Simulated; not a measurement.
# Se2, r2SCAN: a self-consistent calculation at fixed positions

Program: an electronic-structure code (development build), plane waves with its own PAW datasets. The system is an isolated atom, molecule or cluster in a periodic box.

## Input

Lengths are in Å, energies in eV and positions fractional. Keys for the starting density, mixing and convergence are left out.

```yaml
crystal:
  lattice:
    - [13.634012, 0.0, 0.0]
    - [0.0, 11.544053, 0.0]
    - [0.0, 0.0, 12.266299]
  atoms:
    - { symbol: Se, position: [0.71095, 0.457755, 0.511108] }
    - { symbol: Se, position: [0.583047, 0.341287, 0.604235] }
kpoints:
  mp_grid: { grid: [1, 1, 1], shift: [0.0, 0.0, 0.0] }
magnetization:
  spin_polarized: false
scf:
  occupations: { method: fermi_dirac }
  lower_state_search: "off"
hamiltonian:
  pseudopotentials: { kind: paw }
  xc: r2scan
basis:
  ecutwfc: 500
```

## Result

- Free energy: -10953.8659 eV per cell, -5476.9330 eV per atom (its zero depends on the PAW datasets)
- Energy extrapolated to zero smearing: -10953.7273 eV per cell
- Valence electrons: 32
- k-points at the start of the run: 1
- Spin: not polarised

Electrons near each atom are the smooth valence density's integral over a sphere (radii in Å: Se 1.40). The spheres may overlap, only waves up to 11 Å⁻¹ are summed, and the values aren't ionic charges.

| Atom | Electrons |
|---|---|
| Se 1 | 14.63 |
| Se 2 | 14.63 |

Long-wave Fourier components of the smooth valence density, as its integral over the cell times exp(-iG·r), in electrons:

| h k l | d, Å | Re | Im |
|---|---|---|---|
| 1 0 0 | 13.634 | -17.4 | 23.0 |
| 0 0 1 | 12.266 | -27.8 | 10.5 |
| 0 1 0 | 11.544 | -23.4 | -17.1 |
| 1 0 1 | 9.119 | 8.48 | -29.0 |
| 1 0 -1 | 9.119 | 19.8 | -12.5 |
| 1 1 0 | 8.810 | 21.0 | -6.31 |
| 1 -1 0 | 8.810 | 0.48 | -30.2 |
| 0 1 1 | 8.407 | 28.9 | 7.97 |
| 0 1 -1 | 8.407 | 13.0 | 20.0 |
| 1 1 1 | 7.156 | -20.8 | 16.0 |
| 1 1 -1 | 7.156 | -14.5 | -1.02 |
| 1 -1 1 | 7.156 | 9.66 | 26.8 |
| 1 -1 -1 | 7.156 | -10.3 | 25.9 |
| 2 0 0 | 6.817 | -5.56 | -19.6 |

This state isn't known to be the ground state.
